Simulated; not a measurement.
# Be6Pd6, PBE: a self-consistent calculation at fixed positions

Program: an electronic-structure code (development build), plane waves with its own PAW datasets. The cell is a slab in vacuum. It was generated, and needn't be a real material.

## Input

Lengths are in Å, energies in eV and positions fractional. Keys for the starting density, mixing and convergence are left out.

```yaml
crystal:
  lattice:
    - [2.770874, 0.0, 0.0]
    - [0.008739, -2.933642, 0.0]
    - [0.0, 0.0, 24.875225]
  atoms:
    - { symbol: Be, position: [0.003745, 0.941079, 0.086366] }
    - { symbol: Be, position: [0.82441, 0.922259, 0.196408] }
    - { symbol: Be, position: [0.73459, 0.881798, 0.298028] }
    - { symbol: Be, position: [0.648717, 0.800716, 0.411527] }
    - { symbol: Be, position: [0.525886, 0.709455, 0.520048] }
    - { symbol: Be, position: [0.471158, 0.714778, 0.632363] }
    - { symbol: Pd, position: [0.509086, 0.474639, 0.024538] }
    - { symbol: Pd, position: [0.398519, 0.458711, 0.140407] }
    - { symbol: Pd, position: [0.291721, 0.428145, 0.249926] }
    - { symbol: Pd, position: [0.23409, 0.363674, 0.354497] }
    - { symbol: Pd, position: [0.120672, 0.313113, 0.464617] }
    - { symbol: Pd, position: [0.000102, 0.169214, 0.576353] }
kpoints:
  mp_grid: { grid: [6, 6, 1], shift: [0.0, 0.0, 0.0] }
magnetization:
  spin_polarized: false
scf:
  occupations: { method: fermi_dirac }
  lower_state_search: "off"
hamiltonian:
  pseudopotentials: { kind: paw }
  xc: pbe
basis:
  ecutwfc: 420
```

## Result

- Free energy: -42397.4683 eV per cell, -3533.1224 eV per atom (its zero depends on the PAW datasets)
- Energy extrapolated to zero smearing: -42397.4037 eV per cell
- Valence electrons: 120
- k-points at the start of the run: 20
- Spin: not polarised

Electrons near each atom are the smooth valence density's integral over a sphere (radii in Å: Be 1.31, Pd 1.40). The spheres may overlap, only waves up to 11 Å⁻¹ are summed, and the values aren't ionic charges.

| Atom | Electrons |
|---|---|
| Be 1 | 2.09 |
| Be 2 | 2.27 |
| Be 3 | 2.42 |
| Be 4 | 2.26 |
| Be 5 | 2.31 |
| Be 6 | 1.63 |
| Pd 7 | 17.19 |
| Pd 8 | 17.60 |
| Pd 9 | 17.74 |
| Pd 10 | 17.61 |
| Pd 11 | 17.63 |
| Pd 12 | 17.52 |

Long-wave Fourier components of the smooth valence density, as its integral over the cell times exp(-iG·r), in electrons:

| h k l | d, Å | Re | Im |
|---|---|---|---|
| 0 0 1 | 24.875 | -18.4 | -48.4 |
| 0 0 2 | 12.438 | 17.6 | -14.8 |
| 0 0 3 | 8.292 | 0.03 | 1.31 |
| 0 0 4 | 6.219 | 3.93 | -14.3 |
| 0 0 5 | 4.975 | 12.7 | -0.82 |
| 0 0 6 | 4.146 | 1.26 | 0.68 |
| 0 0 7 | 3.554 | 17.5 | -14.3 |
| 0 0 8 | 3.109 | 18.5 | 9.06 |
| 0 1 0 | 2.934 | -37.7 | -36.6 |
| 0 1 1 | 2.913 | -25.0 | 48.2 |
| 0 1 -1 | 2.913 | -2.27 | -9.12 |
| 0 1 2 | 2.855 | 3.60 | -8.33 |
| 0 1 -2 | 2.855 | 0.80 | -9.04 |
| 1 0 0 | 2.771 | -2.99 | -33.5 |

This state isn't known to be the ground state.
